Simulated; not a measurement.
# CdBr2, a composed functional: a self-consistent calculation at fixed positions

Program: an electronic-structure code (development build), plane waves with its own PAW datasets. The cell is strained, with displaced atoms. It was generated, and needn't be a real material.

## Input

Lengths are in Å, energies in eV and positions fractional. Keys for the starting density, mixing and convergence are left out.

```yaml
crystal:
  lattice:
    - [1.974257, 3.415643, 0.002823]
    - [-1.965447, 3.410556, 0.004318]
    - [-0.005292, -2.268901, 6.213734]
  atoms:
    - { symbol: Cd, position: [0.081491, 0.026518, 0.042782] }
    - { symbol: Br, position: [0.293065, 0.210313, 0.701632] }
    - { symbol: Br, position: [0.810279, 0.712768, 0.256608] }
kpoints:
  mp_grid: { grid: [5, 5, 3], shift: [0.5, 0.5, 0.0] }
magnetization:
  spin_polarized: false
scf:
  occupations: { method: cold, width: 0.0603 }
  lower_state_search: "off"
hamiltonian:
  pseudopotentials: { kind: paw }
  xc:
    exchange: { pbe: { weight: 1.0, kappa: 0.884, mu: 0.1179 } }
    correlation: pbesol
basis:
  ecutwfc: 420
```

## Result

- Free energy: -13648.8640 eV per cell, -4549.6213 eV per atom (its zero depends on the PAW datasets)
- Energy extrapolated to zero smearing: -13648.8640 eV per cell
- Valence electrons: 34
- k-points at the start of the run: 38
- Spin: not polarised

Electrons near each atom are the smooth valence density's integral over a sphere (radii in Å: Cd 1.40, Br 1.40). The spheres may overlap, only waves up to 11 Å⁻¹ are summed, and the values aren't ionic charges.

| Atom | Electrons |
|---|---|
| Cd 1 | 18.62 |
| Br 2 | 5.98 |
| Br 3 | 6.13 |

Long-wave Fourier components of the smooth valence density, as its integral over the cell times exp(-iG·r), in electrons:

| h k l | d, Å | Re | Im |
|---|---|---|---|
| 0 0 1 | 6.216 | 15.2 | -4.83 |
| 1 0 0 | 3.360 | 12.8 | -7.15 |
| 1 1 -1 | 3.356 | 13.9 | -5.85 |
| 0 1 0 | 3.354 | 14.2 | -2.38 |
| 1 1 0 | 3.207 | 4.52 | -8.29 |
| 1 0 -1 | 3.207 | 7.88 | -0.55 |
| 0 1 -1 | 3.199 | 7.64 | 0.73 |
| 0 0 2 | 3.108 | 6.23 | -8.59 |
| 1 0 1 | 2.756 | 13.5 | -9.83 |
| 0 1 1 | 2.754 | 15.8 | -3.67 |
| 1 1 -2 | 2.751 | 16.8 | -3.30 |
| 1 1 1 | 2.521 | 7.63 | -9.52 |
| 1 0 -2 | 2.519 | 12.6 | -0.25 |
| 0 1 -2 | 2.514 | 12.1 | 4.23 |

This state isn't known to be the ground state.
